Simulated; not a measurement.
# CsP3Zn4, r2SCAN: a self-consistent calculation at fixed positions

Program: an electronic-structure code (development build), plane waves with its own PAW datasets. The cell is strained, with displaced atoms. It was generated, and needn't be a real material.

## Input

Lengths are in Å, energies in eV and positions fractional. Keys for the starting density, mixing and convergence are left out.

```yaml
crystal:
  lattice:
    - [4.206194, 0.074762, -0.100428]
    - [0.074762, 4.071149, 0.030841]
    - [-0.254003, 0.078004, 10.33321]
  atoms:
    - { symbol: Cs, position: [0.0147, 0.997687, 0.502723] }
    - { symbol: P, position: [0.511223, 0.486033, 0.277392] }
    - { symbol: P, position: [0.503827, 0.508564, 0.72247] }
    - { symbol: P, position: [0.997443, 0.008183, 0.004073] }
    - { symbol: Zn, position: [0.002198, 0.485751, 0.156377] }
    - { symbol: Zn, position: [0.498457, 0.990065, 0.154898] }
    - { symbol: Zn, position: [0.013988, 0.505785, 0.849224] }
    - { symbol: Zn, position: [0.512724, 0.997643, 0.847035] }
kpoints:
  mp_grid: { grid: [4, 5, 2], shift: [0.5, 0.0, 0.0] }
magnetization:
  spin_polarized: false
scf:
  occupations: { method: fermi_dirac, width: 0.0945 }
  lower_state_search: "off"
hamiltonian:
  pseudopotentials: { kind: paw }
  xc: r2scan
basis:
  ecutwfc: 500
```

## Result

- Free energy: -21269.3068 eV per cell, -2658.6634 eV per atom (its zero depends on the PAW datasets)
- Energy extrapolated to zero smearing: -21269.3061 eV per cell
- Valence electrons: 72
- k-points at the start of the run: 20
- Spin: not polarised

Electrons near each atom are the smooth valence density's integral over a sphere (radii in Å: Cs 1.40, P 1.39, Zn 1.40). The spheres may overlap, only waves up to 11 Å⁻¹ are summed, and the values aren't ionic charges.

| Atom | Electrons |
|---|---|
| Cs 1 | 6.69 |
| P 2 | 4.57 |
| P 3 | 4.55 |
| P 4 | 4.64 |
| Zn 5 | 11.27 |
| Zn 6 | 11.31 |
| Zn 7 | 11.23 |
| Zn 8 | 11.28 |

Long-wave Fourier components of the smooth valence density, as its integral over the cell times exp(-iG·r), in electrons:

| h k l | d, Å | Re | Im |
|---|---|---|---|
| 0 0 1 | 10.323 | 21.2 | -0.29 |
| 0 0 2 | 5.162 | -12.1 | -0.04 |
| 1 0 0 | 4.200 | 1.67 | -0.41 |
| 0 1 0 | 4.069 | 1.67 | 0.04 |
| 1 0 -1 | 3.959 | -0.69 | 0.37 |
| 1 0 1 | 3.826 | -0.63 | 0.11 |
| 0 1 1 | 3.807 | -1.72 | 0.06 |
| 0 1 -1 | 3.764 | 0.29 | -0.17 |
| 0 0 3 | 3.441 | -34.1 | 1.25 |
| 1 0 -2 | 3.339 | 10.4 | -0.32 |
| 0 1 2 | 3.221 | 8.81 | -0.42 |
| 1 0 2 | 3.183 | 9.11 | -0.45 |
| 0 1 -2 | 3.170 | 9.58 | 0.33 |
| 1 1 0 | 2.978 | -25.1 | -0.06 |

This state isn't known to be the ground state.
